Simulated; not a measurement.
# Ir2Bi4, PBE: a self-consistent calculation at fixed positions

Program: an electronic-structure code (development build), plane waves with its own PAW datasets. The cell is a known structure type with other elements put in, then strained and with its atoms displaced. It was generated, and needn't be a real material.

## Input

Lengths are in Å, energies in eV and positions fractional. Keys for the starting density, mixing and convergence are left out.

```yaml
crystal:
  lattice:
    - [0.00127, 4.216639, -0.011463]
    - [6.600546, -2.106307, -0.05489]
    - [1.134427, 0.015681, -5.588364]
  atoms:
    - { symbol: Ir, position: [0.241164, 0.456499, 0.672507] }
    - { symbol: Ir, position: [0.859684, 0.539272, 0.358035] }
    - { symbol: Bi, position: [0.477775, 0.87876, 0.228469] }
    - { symbol: Bi, position: [0.572929, 0.141911, 0.686768] }
    - { symbol: Bi, position: [0.171117, 0.282742, 0.188263] }
    - { symbol: Bi, position: [0.87721, 0.712871, 0.782328] }
kpoints:
  mp_grid: { grid: [5, 3, 3], shift: [0.0, 0.0, 0.5] }
magnetization:
  spin_polarized: false
scf:
  occupations: { method: fermi_dirac, width: 0.0408 }
  lower_state_search: "off"
hamiltonian:
  pseudopotentials: { kind: paw }
  xc: pbe
basis:
  ecutwfc: 420
```

## Result

- Free energy: -73455.4350 eV per cell, -12242.5725 eV per atom (its zero depends on the PAW datasets)
- Energy extrapolated to zero smearing: -73455.4171 eV per cell
- Valence electrons: 94
- k-points at the start of the run: 23
- Spin: not polarised

Electrons near each atom are the smooth valence density's integral over a sphere (radii in Å: Ir 1.40, Bi 1.40). The spheres may overlap, only waves up to 11 Å⁻¹ are summed, and the values aren't ionic charges.

| Atom | Electrons |
|---|---|
| Ir 1 | 15.92 |
| Ir 2 | 15.90 |
| Bi 3 | 12.76 |
| Bi 4 | 12.80 |
| Bi 5 | 12.78 |
| Bi 6 | 12.79 |

Long-wave Fourier components of the smooth valence density, as its integral over the cell times exp(-iG·r), in electrons:

| h k l | d, Å | Re | Im |
|---|---|---|---|
| 0 1 0 | 6.457 | -17.4 | -1.58 |
| 0 0 1 | 5.578 | -11.8 | 1.34 |
| 0 1 1 | 4.736 | 12.0 | -1.18 |
| 1 -1 0 | 4.009 | -7.14 | 0.42 |
| 1 0 0 | 4.008 | 1.61 | -1.63 |
| 0 1 -1 | 3.844 | 9.44 | 4.73 |
| 1 0 1 | 3.368 | -1.54 | -4.84 |
| 1 -1 -1 | 3.351 | 3.61 | 0.26 |
| 0 2 0 | 3.229 | 1.77 | 0.27 |
| 1 -1 1 | 3.167 | 10.6 | 7.31 |
| 1 0 -1 | 3.152 | 1.44 | -2.13 |
| 0 2 1 | 3.086 | 0.15 | 3.74 |
| 1 -2 0 | 3.013 | -19.9 | 3.59 |
| 1 1 0 | 3.011 | -32.1 | 7.05 |

This state isn't known to be the ground state.
